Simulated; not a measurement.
# Ni3Tl3Cd3, PBE: a self-consistent calculation at fixed positions

Program: an electronic-structure code (development build), plane waves with its own PAW datasets. The cell is a known structure type with other elements put in, then strained and with its atoms displaced. It was generated, and needn't be a real material.

## Input

Lengths are in Å, energies in eV and positions fractional. Keys for the starting density, mixing and convergence are left out.

```yaml
crystal:
  lattice:
    - [7.371733, 0.090906, 0.170133]
    - [-3.607139, 6.657436, 0.015683]
    - [0.09802, 0.067025, 4.303069]
  atoms:
    - { symbol: Ni, position: [0.011021, 0.014525, 0.523156] }
    - { symbol: Tl, position: [0.258276, 0.000668, 0.994576] }
    - { symbol: Tl, position: [0.735687, 0.742448, 0.014262] }
    - { symbol: Tl, position: [0.984874, 0.232891, 0.002354] }
    - { symbol: Ni, position: [0.347208, 0.681905, 0.009186] }
    - { symbol: Ni, position: [0.662503, 0.339071, 0.001114] }
    - { symbol: Cd, position: [0.556154, 0.006892, 0.516103] }
    - { symbol: Cd, position: [0.443305, 0.44723, 0.533931] }
    - { symbol: Cd, position: [0.999539, 0.551512, 0.503497] }
kpoints:
  mp_grid: { grid: [3, 3, 4], shift: [0.5, 0.0, 0.0] }
magnetization:
  spin_polarized: false
scf:
  occupations: { method: fermi_dirac }
  lower_state_search: "off"
hamiltonian:
  pseudopotentials: { kind: paw }
  xc: pbe
basis:
  ecutwfc: 420
```

## Result

- Free energy: -76611.6402 eV per cell, -8512.4045 eV per atom (its zero depends on the PAW datasets)
- Energy extrapolated to zero smearing: -76611.5399 eV per cell
- Valence electrons: 153
- k-points at the start of the run: 19
- Spin: not polarised

Electrons near each atom are the smooth valence density's integral over a sphere (radii in Å: Ni 1.38, Tl 1.40, Cd 1.40). The spheres may overlap, only waves up to 11 Å⁻¹ are summed, and the values aren't ionic charges.

| Atom | Electrons |
|---|---|
| Ni 1 | 17.27 |
| Tl 2 | 11.28 |
| Tl 3 | 11.28 |
| Tl 4 | 11.27 |
| Ni 5 | 17.22 |
| Ni 6 | 17.20 |
| Cd 7 | 18.60 |
| Cd 8 | 18.59 |
| Cd 9 | 18.57 |

Long-wave Fourier components of the smooth valence density, as its integral over the cell times exp(-iG·r), in electrons:

| h k l | d, Å | Re | Im |
|---|---|---|---|
| 0 1 0 | 6.699 | -3.57 | -1.41 |
| 1 0 0 | 6.518 | -8.03 | 0.41 |
| 1 -1 0 | 6.392 | -4.80 | 0.44 |
| 0 0 1 | 4.298 | -4.58 | 6.03 |
| 1 1 0 | 3.858 | 20.5 | -2.94 |
| 1 -2 0 | 3.780 | 18.6 | 6.70 |
| 2 -1 0 | 3.682 | 17.9 | -2.99 |
| 1 0 1 | 3.682 | -9.75 | 0.71 |
| 0 1 1 | 3.668 | -3.99 | 3.93 |
| 1 -1 1 | 3.609 | -6.35 | 2.70 |
| 0 1 -1 | 3.570 | -9.06 | 1.80 |
| 1 -1 -1 | 3.526 | -7.59 | -3.84 |
| 1 0 -1 | 3.501 | -12.0 | 3.57 |
| 0 2 0 | 3.350 | 28.1 | -4.02 |

This state isn't known to be the ground state.
